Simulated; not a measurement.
# Sm2Cu9, r2SCAN: a self-consistent calculation at fixed positions

Program: an electronic-structure code (development build), plane waves with its own PAW datasets. The cell is a crystal's, with a point defect. It was generated, and needn't be a real material.

## Input

Lengths are in Å, energies in eV and positions fractional. Keys for the starting density, mixing and convergence are left out.

```yaml
crystal:
  lattice:
    - [2.547703, 4.332665, -0.033545]
    - [-2.529225, 4.290706, 3.958063]
    - [2.612867, -4.401579, 4.12869]
  atoms:
    - { symbol: Sm, position: [0.006269, 0.997004, 0.006326] }
    - { symbol: Sm, position: [0.006028, 0.507864, 0.495179] }
    - { symbol: Cu, position: [0.338979, 0.66595, 0.335423] }
    - { symbol: Cu, position: [0.339446, 0.160726, 0.835528] }
    - { symbol: Cu, position: [0.656653, 0.830315, 0.155388] }
    - { symbol: Cu, position: [0.662145, 0.336794, 0.657212] }
    - { symbol: Cu, position: [0.505407, 0.996381, 0.4948] }
    - { symbol: Cu, position: [0.491909, 0.249721, 0.245921] }
    - { symbol: Cu, position: [0.508187, 0.753046, 0.748049] }
    - { symbol: Cu, position: [0.010421, 0.493335, 0.002546] }
    - { symbol: Cu, position: [0.994824, 0.996505, 0.494632] }
kpoints:
  mp_grid: { grid: [4, 3, 3], shift: [0.5, 0.5, 0.5] }
magnetization:
  spin_polarized: false
scf:
  occupations: { method: fermi_dirac }
  lower_state_search: standard
hamiltonian:
  pseudopotentials: { kind: paw }
  xc: r2scan
basis:
  ecutwfc: 500
```

## Result

- Free energy: -76187.9836 eV per cell, -6926.1803 eV per atom (its zero depends on the PAW datasets)
- Energy extrapolated to zero smearing: -76187.7668 eV per cell
- Valence electrons: 203
- k-points at the start of the run: 18
- Spin: not polarised

Electrons near each atom are the smooth valence density's integral over a sphere (radii in Å: Sm 1.40, Cu 1.40). The spheres may overlap, only waves up to 11 Å⁻¹ are summed, and the values aren't ionic charges.

| Atom | Electrons |
|---|---|
| Sm 1 | 13.75 |
| Sm 2 | 13.76 |
| Cu 3 | 18.73 |
| Cu 4 | 18.66 |
| Cu 5 | 18.70 |
| Cu 6 | 18.67 |
| Cu 7 | 18.84 |
| Cu 8 | 18.74 |
| Cu 9 | 18.74 |
| Cu 10 | 18.63 |
| Cu 11 | 18.79 |

Long-wave Fourier components of the smooth valence density, as its integral over the cell times exp(-iG·r), in electrons:

| h k l | d, Å | Re | Im |
|---|---|---|---|
| 0 0 1 | 6.060 | -17.2 | -2.28 |
| 0 1 0 | 5.872 | 17.9 | 1.61 |
| 0 1 -1 | 4.418 | -24.0 | -1.29 |
| 1 0 0 | 4.399 | -29.3 | -1.03 |
| 1 1 -1 | 4.338 | -60.7 | -0.75 |
| 1 0 -1 | 4.294 | 18.0 | -1.49 |
| 1 1 0 | 4.242 | -18.5 | 0.52 |
| 0 1 1 | 4.042 | 5.76 | -0.69 |
| 1 0 1 | 3.107 | 12.2 | -2.65 |
| 1 1 -2 | 3.084 | -12.9 | 3.14 |
| 1 -1 0 | 3.075 | -13.7 | 1.68 |
| 0 0 2 | 3.030 | 6.99 | -1.10 |
| 1 2 -1 | 3.015 | 13.4 | 2.60 |
| 1 0 -2 | 2.998 | 30.0 | 0.31 |

This state isn't known to be the ground state.
